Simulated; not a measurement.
# ZrW, LDA: a self-consistent calculation at fixed positions

Program: an electronic-structure code (development build), plane waves with its own PAW datasets. The system is an isolated atom, molecule or cluster in a periodic box.

## Input

Lengths are in Å, energies in eV and positions fractional. Keys for the starting density, mixing and convergence are left out.

```yaml
crystal:
  lattice:
    - [13.051455, 0.0, 0.0]
    - [0.0, 10.310318, 0.0]
    - [0.0, 0.0, 12.043021]
  atoms:
    - { symbol: Zr, position: [0.659317454, 0.547066807, 0.387334923], spin: 2.0 }
    - { symbol: W, position: [0.340682546, 0.452933193, 0.612665077], spin: 4.0 }
kpoints:
  mp_grid: { grid: [1, 1, 1], shift: [0.0, 0.0, 0.0] }
magnetization:
  spin_polarized: true
scf:
  occupations: { method: gaussian, width: 0.0375 }
hamiltonian:
  pseudopotentials: { kind: paw }
  xc: lda
basis:
  ecutwfc: 420
```

## Result

- Free energy: -14189.9691 eV per cell, -7094.9845 eV per atom (its zero depends on the PAW datasets)
- Energy extrapolated to zero smearing: -14189.9691 eV per cell
- Valence electrons: 26
- k-points at the start of the run: 1
- Spin: collinear
- Total spin moment of the cell: about 8.0 μB

Electrons near each atom are the smooth valence density's integral over a sphere (radii in Å: Zr 1.40, W 1.40). The spheres may overlap, only waves up to 11 Å⁻¹ are summed, and the values aren't ionic charges. The spin moments are the program's own, from other spheres that don't overlap.

| Atom | Electrons | Spin moment, μB |
|---|---|---|
| Zr 1 | 9.75 | 2.26 |
| W 2 | 12.00 | 5.29 |

Long-wave Fourier components of the smooth valence density, as its integral over the cell times exp(-iG·r), in electrons:

| h k l | d, Å | Re | Im |
|---|---|---|---|
| 1 0 0 | 13.052 | -13.4 | -1.82 |
| 0 0 1 | 12.043 | -18.7 | 1.40 |
| 0 1 0 | 10.310 | -23.1 | -0.63 |
| 1 0 1 | 8.851 | 22.6 | 0.62 |
| 1 0 -1 | 8.851 | -3.15 | 2.14 |
| 1 1 0 | 8.090 | 6.33 | 2.07 |
| 1 -1 0 | 8.090 | 17.6 | 1.39 |
| 0 1 1 | 7.832 | 21.1 | -0.86 |
| 0 1 -1 | 7.832 | 12.4 | 1.81 |
| 1 1 1 | 6.716 | -18.3 | -1.18 |
| 1 1 -1 | 6.716 | 9.18 | -1.94 |
| 1 -1 1 | 6.716 | -22.0 | 0.00 |
| 1 -1 -1 | 6.716 | -3.53 | -2.11 |
| 2 0 0 | 6.526 | -9.05 | 1.93 |

This state isn't known to be the ground state.
